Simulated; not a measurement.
# Mg2W2N4, PBEsol with spin-orbit coupling: a self-consistent calculation at fixed positions

Program: an electronic-structure code (development build), plane waves with its own PAW datasets. The cell is a known structure type with other elements put in, at an estimated volume. It was generated, and needn't be a real material.

## Input

Lengths are in Å, energies in eV and positions fractional. Keys for the starting density, mixing and convergence are left out.

```yaml
crystal:
  lattice:
    - [2.917919, 0.0, 0.0]
    - [-1.458954, 2.526996, 0.0]
    - [0.0, 0.0, 10.576056]
  atoms:
    - { symbol: Mg, position: [0.0, 0.0, 0.0] }
    - { symbol: Mg, position: [0.0, 0.0, 0.5] }
    - { symbol: W, position: [0.33333, 0.66667, 0.75], spin: 1, spin_axis: [0.0, 0.0, 1.0] }
    - { symbol: W, position: [0.66666, 0.33333, 0.25], spin: 1, spin_axis: [0.0, 0.0, 1.0] }
    - { symbol: "N", position: [0.33333, 0.66667, 0.1384] }
    - { symbol: "N", position: [0.66666, 0.33333, 0.6384] }
    - { symbol: "N", position: [0.33333, 0.66667, 0.3616] }
    - { symbol: "N", position: [0.66667, 0.33334, 0.8616] }
kpoints:
  mp_grid: { grid: [7, 7, 2], shift: [0.0, 0.0, 0.5] }
magnetization:
  noncollinear: true
  spin_orbit: true
scf:
  occupations: { method: fermi_dirac, width: 0.1035 }
hamiltonian:
  pseudopotentials: { kind: paw_fr }
  xc: pbesol
basis:
  ecutwfc: 420
```

## Result

- Free energy: -25907.0797 eV per cell, -3238.3850 eV per atom (its zero depends on the PAW datasets)
- Energy extrapolated to zero smearing: -25907.0763 eV per cell
- Valence electrons: 68
- k-points at the start of the run: 8
- Spin: spinor wavefunctions, with every site's spin moment under 0.01 μB

Electrons near each atom are the smooth valence density's integral over a sphere (radii in Å: Mg 1.40, W 1.40, N 1.02). The spheres may overlap, only waves up to 11 Å⁻¹ are summed, and the values aren't ionic charges.

| Atom | Electrons |
|---|---|
| Mg 1 | 9.49 |
| Mg 2 | 9.49 |
| W 3 | 13.36 |
| W 4 | 13.36 |
| N 5 | 5.15 |
| N 6 | 5.15 |
| N 7 | 5.15 |
| N 8 | 5.15 |

Long-wave Fourier components of the smooth valence density, as its integral over the cell times exp(-iG·r), in electrons:

| h k l | d, Å | Re | Im |
|---|---|---|---|
| 0 0 2 | 5.288 | -7.83 | 0.00 |
| 0 0 4 | 2.644 | 14.3 | 0.00 |
| 0 1 0 | 2.527 | 1.39 | 0.00 |
| 1 0 0 | 2.527 | 1.39 | 0.00 |
| 1 -1 0 | 2.527 | 1.39 | 0.00 |
| 0 1 1 | 2.458 | -2.29 | 0.00 |
| 0 1 -1 | 2.458 | 2.29 | 0.00 |
| 1 0 1 | 2.458 | 2.29 | 0.00 |
| 1 0 -1 | 2.458 | -2.29 | 0.00 |
| 1 -1 1 | 2.458 | -2.29 | 0.00 |
| 1 -1 -1 | 2.458 | 2.29 | 0.00 |
| 0 1 2 | 2.280 | 18.2 | 0.00 |
| 0 1 -2 | 2.280 | 18.2 | 0.00 |
| 1 0 2 | 2.280 | 18.2 | 0.00 |

This state isn't known to be the ground state.
